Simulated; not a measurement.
# EuSe, r2SCAN: a self-consistent calculation at fixed positions

Program: an electronic-structure code (development build), plane waves with its own PAW datasets. The cell is a known structure type with other elements put in, then strained and with its atoms displaced. It was generated, and needn't be a real material.

## Input

Lengths are in Å, energies in eV and positions fractional. Keys for the starting density, mixing and convergence are left out.

```yaml
crystal:
  lattice:
    - [0.00482, 3.010461, 3.088588]
    - [3.128038, -0.013338, 3.106746]
    - [3.090136, 2.990717, 0.024564]
  atoms:
    - { symbol: Eu, position: [0.010019, 0.994443, 0.988947] }
    - { symbol: Se, position: [0.528683, 0.523437, 0.490153] }
kpoints:
  mp_grid: { grid: [5, 5, 5], shift: [0.0, 0.0, 0.0] }
magnetization:
  spin_polarized: false
scf:
  occupations: { method: tetrahedron }
hamiltonian:
  pseudopotentials: { kind: paw }
  xc: r2scan
basis:
  ecutwfc: 500
```

## Result

- Free energy: -14255.1981 eV per cell, -7127.5991 eV per atom (its zero depends on the PAW datasets)
- Valence electrons: 33
- k-points at the start of the run: 63
- Spin: not polarised

Electrons near each atom are the smooth valence density's integral over a sphere (radii in Å: Eu 1.40, Se 1.40). The spheres may overlap, only waves up to 11 Å⁻¹ are summed, and the values aren't ionic charges.

| Atom | Electrons |
|---|---|
| Eu 1 | 14.72 |
| Se 2 | 15.15 |

Long-wave Fourier components of the smooth valence density, as the integral over the cell of the density times exp(-iG·r), in electrons:

| h k l | d, Å | Re | Im |
|---|---|---|---|
| 0 1 0 | 3.566 | -0.95 | 2.18 |
| 1 1 1 | 3.545 | -0.67 | 3.65 |
| 1 0 0 | 3.539 | -0.91 | 1.48 |
| 0 0 1 | 3.508 | -1.10 | 0.02 |
| 0 1 1 | 3.106 | 21.1 | 0.08 |
| 1 1 0 | 3.085 | 20.5 | -3.87 |
| 1 0 1 | 3.007 | 20.6 | -1.23 |
| 1 2 1 | 2.204 | 14.7 | -2.90 |
| 1 0 -1 | 2.174 | 14.9 | -2.91 |
| 1 -1 0 | 2.172 | 15.1 | -0.94 |
| 2 1 1 | 2.156 | 14.2 | -3.74 |
| 0 1 -1 | 2.151 | 14.8 | -1.95 |
| 1 1 2 | 2.149 | 14.8 | -0.95 |
| 0 2 1 | 1.879 | -1.68 | 2.42 |

A later search on this cell and these settings reached a state 4.5 meV per atom lower, so the state above isn't the ground state. Spin polarisation was switched off, and a magnetic state may lie much lower.
